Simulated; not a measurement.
# CaTiO3, a composed functional: a self-consistent calculation at fixed positions

Program: an electronic-structure code (development build), plane waves with its own PAW datasets. The cell is strained, with displaced atoms. It was generated, and needn't be a real material.

## Input

Lengths are in Å, energies in eV and positions fractional. Keys for the starting density, mixing and convergence are left out.

```yaml
crystal:
  lattice:
    - [3.779057, -0.00956, 0.047543]
    - [-0.00956, 3.914881, 0.057855]
    - [0.047543, 0.057855, 4.001535]
  atoms:
    - { symbol: Ca, position: [0.983317, 0.976236, 0.011055], spin: 0.0 }
    - { symbol: Ti, position: [0.511765, 0.505561, 0.490062], spin: 1.0 }
    - { symbol: O, position: [0.989893, 0.498807, 0.495882], spin: 0.0 }
    - { symbol: O, position: [0.481437, 0.005349, 0.492789], spin: 0.0 }
    - { symbol: O, position: [0.506394, 0.49827, 0.992772], spin: 0.0 }
kpoints:
  mp_grid: { grid: [3, 3, 3], shift: [0, 0, 0] }
magnetization:
  spin_polarized: true
scf:
  occupations: { method: fermi_dirac }
hamiltonian:
  pseudopotentials: { kind: paw }
  xc: { exchange: pbe, correlation: pbe, exx: { coeff: 0.189 } }
basis:
  ecutwfc: 420
```

## Result

The hybrid ran on the mesh above. Its free energy and density were then corrected to a 5×5×5 mesh, by adding the change that a PBE run showed between the two meshes.

- Free energy: -6027.1088 eV per cell, -1205.4218 eV per atom (its zero depends on the PAW datasets)
- Valence electrons: 40
- k-points at the start of the run: 14
- Spin: collinear, with every site's spin moment under 0.01 μB

Electrons near each atom are the smooth valence density's integral over a sphere (radii in Å: Ca 1.40, Ti 1.40, O 0.95). The spheres may overlap, only waves up to 11 Å⁻¹ are summed, and the values aren't ionic charges.

| Atom | Electrons |
|---|---|
| Ca 1 | 8.31 |
| Ti 2 | 12.10 |
| O 3 | 5.81 |
| O 4 | 5.75 |
| O 5 | 5.73 |

Long-wave Fourier components of the smooth valence density, as the integral over the cell of the density times exp(-iG·r), in electrons:

| h k l | d, Å | Re | Im |
|---|---|---|---|
| 0 0 1 | 3.999 | -6.96 | -1.16 |
| 0 1 0 | 3.914 | -6.99 | 1.04 |
| 1 0 0 | 3.778 | -6.83 | 1.26 |
| 0 1 1 | 2.839 | 7.69 | 0.46 |
| 1 0 1 | 2.781 | 7.53 | 0.38 |
| 0 1 -1 | 2.757 | 7.37 | 0.89 |
| 1 -1 0 | 2.726 | 7.47 | -1.60 |
| 1 0 -1 | 2.713 | 7.27 | 0.49 |
| 1 1 0 | 2.711 | 7.21 | -0.22 |
| 1 1 1 | 2.284 | 9.44 | 1.93 |
| 1 -1 -1 | 2.255 | 9.39 | 0.81 |
| 1 -1 1 | 2.249 | 9.27 | 0.37 |
| 1 1 -1 | 2.205 | 8.97 | 2.25 |
| 0 0 2 | 2.000 | 17.4 | 0.81 |

This state isn't known to be the ground state. A hybrid can settle in a wrong state on a partly filled d or f shell, so these values are doubtful.
